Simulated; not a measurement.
# TiCl2, HSE06: a self-consistent calculation at fixed positions

Program: an electronic-structure code (development build), plane waves with its own PAW datasets. The cell is a known structure type with other elements put in, at an estimated volume. It was generated, and needn't be a real material.

## Input

Lengths are in Å, energies in eV and positions fractional. Keys for the starting density, mixing and convergence are left out.

```yaml
crystal:
  lattice:
    - [0.0, 3.211398, 3.211398]
    - [3.211398, 0.0, 3.211398]
    - [3.211398, 3.211398, 0.0]
  atoms:
    - { symbol: Ti, position: [0.0, 0.0, 0.0], spin: 1.0 }
    - { symbol: Cl, position: [0.25, 0.25, 0.25] }
    - { symbol: Cl, position: [0.75, 0.75, 0.75] }
kpoints:
  mp_grid: { grid: [5, 5, 5], shift: [0, 0, 0] }
magnetization:
  spin_polarized: true
scf:
  occupations: { method: fermi_dirac }
hamiltonian:
  pseudopotentials: { kind: paw }
  xc: hse06
basis:
  ecutwfc: 420
```

## Result

- Free energy: -4664.0786 eV per cell, -1554.6929 eV per atom (its zero depends on the PAW datasets)
- Energy extrapolated to zero smearing: -4664.0786 eV per cell
- Valence electrons: 26
- k-points at the start of the run: 10
- Spin: collinear
- Total spin moment of the cell: about 2.0 μB

Electrons near each atom are the smooth valence density's integral over a sphere (radii in Å: Ti 1.40, Cl 1.28). The spheres may overlap, only waves up to 11 Å⁻¹ are summed, and the values aren't ionic charges. The spin moments are the program's own, from other spheres that don't overlap.

| Atom | Electrons | Spin moment, μB |
|---|---|---|
| Ti 1 | 10.43 | 1.70 |
| Cl 2 | 6.28 | -0.01 |
| Cl 3 | 6.28 | -0.01 |

Long-wave Fourier components of the smooth valence density, as its integral over the cell times exp(-iG·r), in electrons:

| h k l | d, Å | Re | Im |
|---|---|---|---|
| 0 0 1 | 3.708 | 8.33 | 0.00 |
| 0 1 0 | 3.708 | 8.33 | 0.00 |
| 1 0 0 | 3.708 | 8.33 | 0.00 |
| 1 1 1 | 3.708 | 8.33 | 0.00 |
| 0 1 1 | 3.211 | -0.09 | 0.00 |
| 1 0 1 | 3.211 | -0.09 | 0.00 |
| 1 1 0 | 3.211 | -0.09 | 0.00 |
| 0 1 -1 | 2.271 | 9.81 | 0.00 |
| 1 0 -1 | 2.271 | 9.81 | 0.00 |
| 1 1 2 | 2.271 | 9.81 | 0.00 |
| 1 -1 0 | 2.271 | 9.81 | 0.00 |
| 1 2 1 | 2.271 | 9.81 | 0.00 |
| 2 1 1 | 2.271 | 9.81 | 0.00 |
| 1 1 -1 | 1.937 | 4.73 | 0.00 |

This state isn't known to be the ground state.
